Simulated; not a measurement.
# N9Zn8Li8, a composed functional: a self-consistent calculation at fixed positions

Program: an electronic-structure code (development build), plane waves with its own PAW datasets. The cell is a crystal's, with a point defect. It was generated, and needn't be a real material.

## Input

Lengths are in Å, energies in eV and positions fractional. Keys for the starting density, mixing and convergence are left out.

```yaml
crystal:
  lattice:
    - [-0.032016, 5.052788, 5.04619]
    - [5.016468, -0.039261, 5.053435]
    - [5.016991, -0.024248, -5.053958]
  atoms:
    - { symbol: "N", position: [0.995481, 0.022063, 0.98465] }
    - { symbol: "N", position: [0.993696, 0.514245, 0.99935] }
    - { symbol: "N", position: [0.502107, 0.007505, 0.003608] }
    - { symbol: "N", position: [0.023719, 0.982212, 0.508499] }
    - { symbol: "N", position: [0.507402, 0.500772, 0.013373] }
    - { symbol: "N", position: [0.982343, 0.502089, 0.49749] }
    - { symbol: "N", position: [0.498006, 0.027897, 0.503961] }
    - { symbol: "N", position: [0.524472, 0.472191, 0.487846] }
    - { symbol: Zn, position: [0.750715, 0.392134, 0.396352] }
    - { symbol: Zn, position: [0.742578, 0.875362, 0.37344] }
    - { symbol: Zn, position: [0.215905, 0.406422, 0.336287] }
    - { symbol: Zn, position: [0.749172, 0.366938, 0.880211] }
    - { symbol: Zn, position: [0.216061, 0.892143, 0.340858] }
    - { symbol: Zn, position: [0.707062, 0.886971, 0.820438] }
    - { symbol: Zn, position: [0.231647, 0.381916, 0.861545] }
    - { symbol: Zn, position: [0.256787, 0.879062, 0.884057] }
    - { symbol: Li, position: [0.254452, 0.138537, 0.109541] }
    - { symbol: Li, position: [0.229441, 0.62886, 0.108539] }
    - { symbol: Li, position: [0.748138, 0.154279, 0.133299] }
    - { symbol: Li, position: [0.260734, 0.129284, 0.640917] }
    - { symbol: Li, position: [0.766122, 0.626311, 0.138819] }
    - { symbol: Li, position: [0.248949, 0.610903, 0.624258] }
    - { symbol: Li, position: [0.73438, 0.164217, 0.620632] }
    - { symbol: Li, position: [0.75411, 0.643301, 0.633079] }
    - { symbol: "N", position: [0.059828, 0.281689, 0.26688] }
kpoints:
  mp_grid: { grid: [4, 3, 3], shift: [0.5, 0.0, 0.0] }
magnetization:
  spin_polarized: false
scf:
  occupations: { method: fermi_dirac }
  lower_state_search: "off"
hamiltonian:
  pseudopotentials: { kind: paw }
  xc: { exchange: { slater: 0.37, rpbe: 0.63 }, correlation: pbe }
total_charge: -2
basis:
  ecutwfc: 420
```

## Result

- Free energy: -31279.2325 eV per cell, -1251.1693 eV per atom (its zero depends on the PAW datasets)
- Energy extrapolated to zero smearing: -31279.1331 eV per cell
- Valence electrons: 167
- k-points at the start of the run: 18
- Spin: not polarised

Electrons near each atom are the smooth valence density's integral over a sphere (radii in Å: N 1.02, Zn 1.40, Li 1.40). The spheres may overlap, only waves up to 11 Å⁻¹ are summed, and the values aren't ionic charges.

| Atom | Electrons |
|---|---|
| N 1 | 4.78 |
| N 2 | 4.81 |
| N 3 | 4.76 |
| N 4 | 4.71 |
| N 5 | 4.74 |
| N 6 | 4.81 |
| N 7 | 4.80 |
| N 8 | 4.82 |
| Zn 9 | 11.94 |
| Zn 10 | 11.53 |
| Zn 11 | 12.71 |
| Zn 12 | 11.63 |
| Zn 13 | 11.47 |
| Zn 14 | 11.79 |
| Zn 15 | 11.59 |
| Zn 16 | 11.57 |
| Li 17 | 3.72 |
| Li 18 | 3.53 |
| Li 19 | 3.44 |
| Li 20 | 3.60 |
| Li 21 | 3.73 |
| Li 22 | 3.31 |
| Li 23 | 3.94 |
| Li 24 | 3.60 |
| N 25 | 4.97 |

Long-wave Fourier components of the smooth valence density, as its integral over the cell times exp(-iG·r), in electrons:

| h k l | d, Å | Re | Im |
|---|---|---|---|
| 0 1 0 | 5.854 | -2.38 | -5.96 |
| 1 0 -1 | 5.843 | 3.09 | 0.97 |
| 0 0 1 | 5.805 | -0.24 | -4.31 |
| 1 1 0 | 5.793 | -5.57 | -5.95 |
| 1 0 0 | 5.060 | 6.31 | -0.39 |
| 1 1 -1 | 5.054 | 5.10 | -2.23 |
| 0 1 1 | 5.016 | -2.37 | 2.73 |
| 1 -1 -1 | 3.585 | -3.86 | 4.63 |
| 0 1 -1 | 3.581 | 2.94 | -4.90 |
| 2 1 -1 | 3.570 | 2.54 | 0.62 |
| 1 0 -2 | 3.561 | -4.39 | 3.42 |
| 1 2 0 | 3.560 | -2.85 | -1.97 |
| 1 1 1 | 3.540 | -1.56 | -3.18 |
| 1 -1 0 | 3.062 | -4.43 | 2.20 |

This state isn't known to be the ground state.
